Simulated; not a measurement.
# Bi3O10H2, a composed functional: a self-consistent calculation at fixed positions

Program: an electronic-structure code (development build), plane waves with its own PAW datasets. The cell is a known structure type with other elements put in, then strained and with its atoms displaced. It was generated, and needn't be a real material.

## Input

Lengths are in Å, energies in eV and positions fractional. Keys for the starting density, mixing and convergence are left out.

```yaml
crystal:
  lattice:
    - [3.686709, -1.849948, 4.33646]
    - [0.19049, 7.759894, -0.158478]
    - [-3.496875, -1.827579, 4.507699]
  atoms:
    - { symbol: Bi, position: [0.440149, 0.252941, 0.522106] }
    - { symbol: Bi, position: [0.560769, 0.746642, 0.468801] }
    - { symbol: O, position: [0.063367, 0.249015, 0.904021] }
    - { symbol: O, position: [0.924794, 0.746918, 0.097003] }
    - { symbol: H, position: [0.242059, 0.558276, 0.876436] }
    - { symbol: H, position: [0.765247, 0.431176, 0.101221] }
    - { symbol: O, position: [0.753842, 0.850907, 0.675728] }
    - { symbol: O, position: [0.278043, 0.143918, 0.312493] }
    - { symbol: O, position: [0.704497, 0.021762, 0.258076] }
    - { symbol: O, position: [0.295275, 0.974344, 0.727389] }
    - { symbol: O, position: [0.608788, 0.344049, 0.827789] }
    - { symbol: O, position: [0.391766, 0.677087, 0.191235] }
    - { symbol: Bi, position: [0.001679, 0.003207, 0.01027] }
    - { symbol: O, position: [0.316339, 0.551217, 0.66962] }
    - { symbol: O, position: [0.707859, 0.454546, 0.33836] }
kpoints:
  mp_grid: { grid: [3, 3, 3], shift: [0.0, 0.0, 0.0] }
magnetization:
  spin_polarized: false
scf:
  occupations: { method: fermi_dirac }
  lower_state_search: "off"
hamiltonian:
  pseudopotentials: { kind: paw }
  xc: { exchange: slater, correlation: pbe }
basis:
  ecutwfc: 420
```

## Result

- Free energy: -41437.5846 eV per cell, -2762.5056 eV per atom (its zero depends on the PAW datasets)
- Energy extrapolated to zero smearing: -41437.3102 eV per cell
- Valence electrons: 107
- k-points at the start of the run: 14
- Spin: not polarised

Electrons near each atom are the smooth valence density's integral over a sphere (radii in Å: Bi 1.40, O 0.95, H 0.66). The spheres may overlap, only waves up to 11 Å⁻¹ are summed, and the values aren't ionic charges.

| Atom | Electrons |
|---|---|
| Bi 1 | 13.59 |
| Bi 2 | 13.30 |
| O 3 | 5.34 |
| O 4 | 5.34 |
| H 5 | 0.59 |
| H 6 | 0.46 |
| O 7 | 5.68 |
| O 8 | 5.88 |
| O 9 | 5.49 |
| O 10 | 5.42 |
| O 11 | 5.25 |
| O 12 | 5.32 |
| Bi 13 | 12.99 |
| O 14 | 5.57 |
| O 15 | 5.47 |

Long-wave Fourier components of the smooth valence density, as its integral over the cell times exp(-iG·r), in electrons:

| h k l | d, Å | Re | Im |
|---|---|---|---|
| 0 1 0 | 7.107 | 12.3 | 0.55 |
| 1 0 0 | 5.581 | -16.2 | 0.70 |
| 0 0 1 | 5.535 | -8.00 | -1.72 |
| 0 1 -1 | 5.088 | 4.14 | 0.51 |
| 1 -1 0 | 5.005 | 26.0 | -0.81 |
| 1 -1 1 | 4.663 | 2.48 | 1.22 |
| 1 0 1 | 4.386 | 43.7 | 0.73 |
| 1 1 0 | 3.956 | 4.42 | -0.98 |
| 0 1 1 | 3.885 | 13.5 | -2.31 |
| 1 0 -1 | 3.592 | 24.8 | -0.12 |
| 0 2 0 | 3.553 | -8.03 | -0.18 |
| 1 -2 1 | 3.545 | -3.36 | -0.84 |
| 0 2 -1 | 3.446 | 26.5 | -0.87 |
| 1 -2 0 | 3.384 | 31.8 | -0.08 |

This state isn't known to be the ground state.
